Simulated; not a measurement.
# Mn4SeS8, r2SCAN: a self-consistent calculation at fixed positions

Program: an electronic-structure code (development build), plane waves with its own PAW datasets. The cell is a known structure type with other elements put in, at an estimated volume. It was generated, and needn't be a real material.

## Input

Lengths are in Å, energies in eV and positions fractional. Keys for the starting density, mixing and convergence are left out.

```yaml
crystal:
  lattice:
    - [0.0, 4.893988, 4.893988]
    - [4.893988, 0.0, 4.893988]
    - [4.893988, 4.893988, 0.0]
  atoms:
    - { symbol: Mn, position: [0.606, 0.606, 0.606] }
    - { symbol: Mn, position: [0.182, 0.606, 0.606] }
    - { symbol: Mn, position: [0.606, 0.606, 0.182] }
    - { symbol: Mn, position: [0.606, 0.182, 0.606] }
    - { symbol: Se, position: [0.0, 0.0, 0.0] }
    - { symbol: S, position: [0.3707, 0.3707, 0.3707] }
    - { symbol: S, position: [0.8879, 0.3707, 0.3707] }
    - { symbol: S, position: [0.3707, 0.3707, 0.8879] }
    - { symbol: S, position: [0.3707, 0.8879, 0.3707] }
    - { symbol: S, position: [0.8642, 0.8642, 0.8642] }
    - { symbol: S, position: [0.4074, 0.8642, 0.8642] }
    - { symbol: S, position: [0.8642, 0.8642, 0.4074] }
    - { symbol: S, position: [0.8642, 0.4074, 0.8642] }
kpoints:
  mp_grid: { grid: [3, 3, 3], shift: [0.0, 0.0, 0.0] }
magnetization:
  spin_polarized: false
scf:
  occupations: { method: fermi_dirac }
  lower_state_search: "off"
hamiltonian:
  pseudopotentials: { kind: paw }
  xc: r2scan
basis:
  ecutwfc: 500
```

## Result

- Free energy: -28342.0161 eV per cell, -2180.1551 eV per atom (its zero depends on the PAW datasets)
- Energy extrapolated to zero smearing: -28341.8476 eV per cell
- Valence electrons: 124
- k-points at the start of the run: 4
- Spin: not polarised

Electrons near each atom are the smooth valence density's integral over a sphere (radii in Å: Mn 1.40, Se 1.40, S 1.32). The spheres may overlap, only waves up to 11 Å⁻¹ are summed, and the values aren't ionic charges.

| Atom | Electrons |
|---|---|
| Mn 1 | 14.60 |
| Mn 2 | 14.60 |
| Mn 3 | 14.60 |
| Mn 4 | 14.60 |
| Se 5 | 15.17 |
| S 6 | 5.33 |
| S 7 | 5.33 |
| S 8 | 5.33 |
| S 9 | 5.33 |
| S 10 | 5.30 |
| S 11 | 5.30 |
| S 12 | 5.30 |
| S 13 | 5.30 |

Long-wave Fourier components of the smooth valence density, as its integral over the cell times exp(-iG·r), in electrons:

| h k l | d, Å | Re | Im |
|---|---|---|---|
| 0 0 1 | 5.651 | -12.8 | 13.3 |
| 0 1 0 | 5.651 | -12.8 | 13.3 |
| 1 0 0 | 5.651 | -12.8 | 13.3 |
| 1 1 1 | 5.651 | -12.8 | -13.3 |
| 0 1 1 | 4.894 | 22.2 | 0.00 |
| 1 0 1 | 4.894 | 22.2 | 0.00 |
| 1 1 0 | 4.894 | 22.2 | 0.00 |
| 0 1 -1 | 3.461 | 14.3 | 0.00 |
| 1 0 -1 | 3.461 | 14.3 | 0.00 |
| 1 1 2 | 3.461 | 14.3 | 0.00 |
| 1 2 1 | 3.461 | 14.3 | 0.00 |
| 1 -1 0 | 3.461 | 14.3 | 0.00 |
| 2 1 1 | 3.461 | 14.3 | 0.00 |
| 0 1 2 | 2.951 | 21.1 | 14.0 |

This state isn't known to be the ground state.
